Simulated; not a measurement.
# MoCl6K2, PBE: a self-consistent calculation at fixed positions

Program: an electronic-structure code (development build), plane waves with its own PAW datasets. The cell is disordered. It was generated, and needn't be a real material.

## Input

Lengths are in Å, energies in eV and positions fractional. Keys for the starting density, mixing and convergence are left out.

```yaml
crystal:
  lattice:
    - [6.095714, 0.234415, -0.504785]
    - [-1.151512, 7.363131, 0.082317]
    - [-0.065453, 0.139837, 5.671353]
  atoms:
    - { symbol: Mo, position: [0.570484, 0.411561, 0.092922] }
    - { symbol: Cl, position: [0.555267, 0.620154, 0.639614] }
    - { symbol: Cl, position: [0.944525, 0.903213, 0.246053] }
    - { symbol: Cl, position: [0.677958, 0.998652, 0.530317] }
    - { symbol: Cl, position: [0.761507, 0.34564, 0.58019] }
    - { symbol: Cl, position: [0.472107, 0.769499, 0.228775] }
    - { symbol: Cl, position: [0.627495, 0.03996, 0.971714] }
    - { symbol: K, position: [0.240585, 0.201609, 0.588502] }
    - { symbol: K, position: [0.080692, 0.693827, 0.798393] }
kpoints:
  mp_grid: { grid: [3, 3, 3], shift: [0.0, 0.5, 0.0] }
magnetization:
  spin_polarized: false
scf:
  occupations: { method: fermi_dirac }
  lower_state_search: "off"
hamiltonian:
  pseudopotentials: { kind: paw }
  xc: pbe
basis:
  ecutwfc: 420
```

## Result

- Free energy: -14507.1742 eV per cell, -1611.9082 eV per atom (its zero depends on the PAW datasets)
- Energy extrapolated to zero smearing: -14506.9245 eV per cell
- Valence electrons: 74
- k-points at the start of the run: 14
- Spin: not polarised

Electrons near each atom are the smooth valence density's integral over a sphere (radii in Å: Mo 1.40, Cl 1.28, K 1.40). The spheres may overlap, only waves up to 11 Å⁻¹ are summed, and the values aren't ionic charges.

| Atom | Electrons |
|---|---|
| Mo 1 | 11.99 |
| Cl 2 | 6.15 |
| Cl 3 | 6.16 |
| Cl 4 | 6.10 |
| Cl 5 | 6.16 |
| Cl 6 | 6.13 |
| Cl 7 | 6.09 |
| K 8 | 7.81 |
| K 9 | 7.80 |

Long-wave Fourier components of the smooth valence density, as its integral over the cell times exp(-iG·r), in electrons:

| h k l | d, Å | Re | Im |
|---|---|---|---|
| 0 1 0 | 7.399 | -0.68 | 0.90 |
| 1 0 0 | 6.055 | -15.7 | 12.5 |
| 0 0 1 | 5.647 | -2.28 | 2.22 |
| 1 -1 0 | 4.972 | 4.37 | -4.40 |
| 0 1 1 | 4.548 | -2.61 | -0.13 |
| 1 1 0 | 4.444 | 10.0 | 5.64 |
| 0 1 -1 | 4.433 | -6.63 | 7.27 |
| 1 0 -1 | 4.327 | -9.73 | -4.40 |
| 1 0 1 | 3.957 | -1.07 | 7.48 |
| 1 -1 -1 | 3.913 | -5.09 | 0.17 |
| 0 2 0 | 3.700 | -1.18 | 3.74 |
| 1 1 -1 | 3.580 | 9.62 | 15.9 |
| 1 -1 1 | 3.574 | -1.45 | -13.0 |
| 1 1 1 | 3.411 | 6.07 | 1.06 |

This state isn't known to be the ground state.
